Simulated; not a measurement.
# HfNiPr2O5, LDA +U: a self-consistent calculation at fixed positions

Program: an electronic-structure code (development build), plane waves with its own PAW datasets. The cell is a known structure type with other elements put in, at an estimated volume. It was generated, and needn't be a real material.

## Input

Lengths are in Å, energies in eV and positions fractional. Keys for the starting density, mixing and convergence are left out.

```yaml
crystal:
  lattice:
    - [0.0, 5.709707, 0.0]
    - [3.671969, 0.0, 0.0]
    - [1.835985, 2.854853, -5.602006]
  atoms:
    - { symbol: Hf, position: [0.0, 0.0, 0.0], spin: 0.0 }
    - { symbol: Ni, position: [0.5, 0.5, 0.0], spin: 2.0 }
    - { symbol: Pr, position: [0.7026, 0.2026, 0.5948], spin: -2.0 }
    - { symbol: Pr, position: [0.2974, 0.7974, 0.4052], spin: 2.0 }
    - { symbol: O, position: [0.115, 0.356, 0.288], spin: 0.0 }
    - { symbol: O, position: [0.597, 0.356, 0.288], spin: 0.0 }
    - { symbol: O, position: [0.885, 0.644, 0.712], spin: 0.0 }
    - { symbol: O, position: [0.403, 0.644, 0.712], spin: 0.0 }
    - { symbol: O, position: [0.5, 0.0, 0.0], spin: 0.0 }
kpoints:
  mp_grid: { grid: [4, 5, 3], shift: [0.5, 0.5, 0.5] }
magnetization:
  spin_polarized: true
  magnetic_field: 2.12
scf:
  occupations: { method: gaussian, width: 0.0663 }
hamiltonian:
  pseudopotentials: { kind: paw }
  xc: lda
  hubbard:
    projectors: all-electron-ortho-atomic
    sites:
      - { species: Ni, l: d, u_eff: 3.27 }
      - { species: Pr, l: f, u_eff: 4.58 }
basis:
  ecutwfc: 420
```

## Result

- Free energy: -37532.6607 eV per cell, -4170.2956 eV per atom (its zero depends on the PAW datasets)
- Energy extrapolated to zero smearing: -37532.6576 eV per cell
- Valence electrons: 100
- k-points at the start of the run: 30
- Spin: collinear
- Total spin moment of the cell: about 2.0 μB

Electrons near each atom are the smooth valence density's integral over a sphere (radii in Å: Hf 1.40, Ni 1.38, Pr 1.40, O 0.95). The spheres may overlap, only waves up to 11 Å⁻¹ are summed, and the values aren't ionic charges. The spin moments are the program's own, from other spheres that don't overlap.

| Atom | Electrons | Spin moment, μB |
|---|---|---|
| Hf 1 | 23.49 | 0.01 |
| Ni 2 | 18.44 | 1.45 |
| Pr 3 | 10.73 | -1.82 |
| Pr 4 | 10.73 | 1.84 |
| O 5 | 5.65 | 0.08 |
| O 6 | 5.65 | 0.08 |
| O 7 | 5.65 | 0.07 |
| O 8 | 5.65 | 0.07 |
| O 9 | 5.82 | 0.08 |

Long-wave Fourier components of the smooth valence density, as its integral over the cell times exp(-iG·r), in electrons:

| h k l | d, Å | Re | Im |
|---|---|---|---|
| 0 0 1 | 5.602 | 22.8 | 0.00 |
| 1 0 0 | 5.087 | -5.80 | 0.00 |
| 1 0 1 | 5.087 | -5.80 | 0.00 |
| 0 1 0 | 3.489 | 1.24 | 0.00 |
| 0 1 1 | 3.489 | 1.24 | 0.00 |
| 1 0 2 | 3.126 | 9.59 | 0.00 |
| 1 0 -1 | 3.126 | 9.59 | 0.00 |
| 1 -1 0 | 3.088 | 15.9 | 0.00 |
| 1 1 1 | 3.088 | 15.9 | 0.00 |
| 2 0 1 | 2.855 | 27.8 | 0.00 |
| 0 0 2 | 2.801 | 22.3 | 0.00 |
| 1 1 0 | 2.705 | 32.5 | 0.00 |
| 1 1 2 | 2.705 | 32.5 | 0.00 |
| 1 -1 1 | 2.705 | 32.5 | 0.00 |

A later search on this cell and these settings reached a lower state, so the state above isn't the ground state. An open f shell has many self-consistent states, and a run often ends in a higher one.
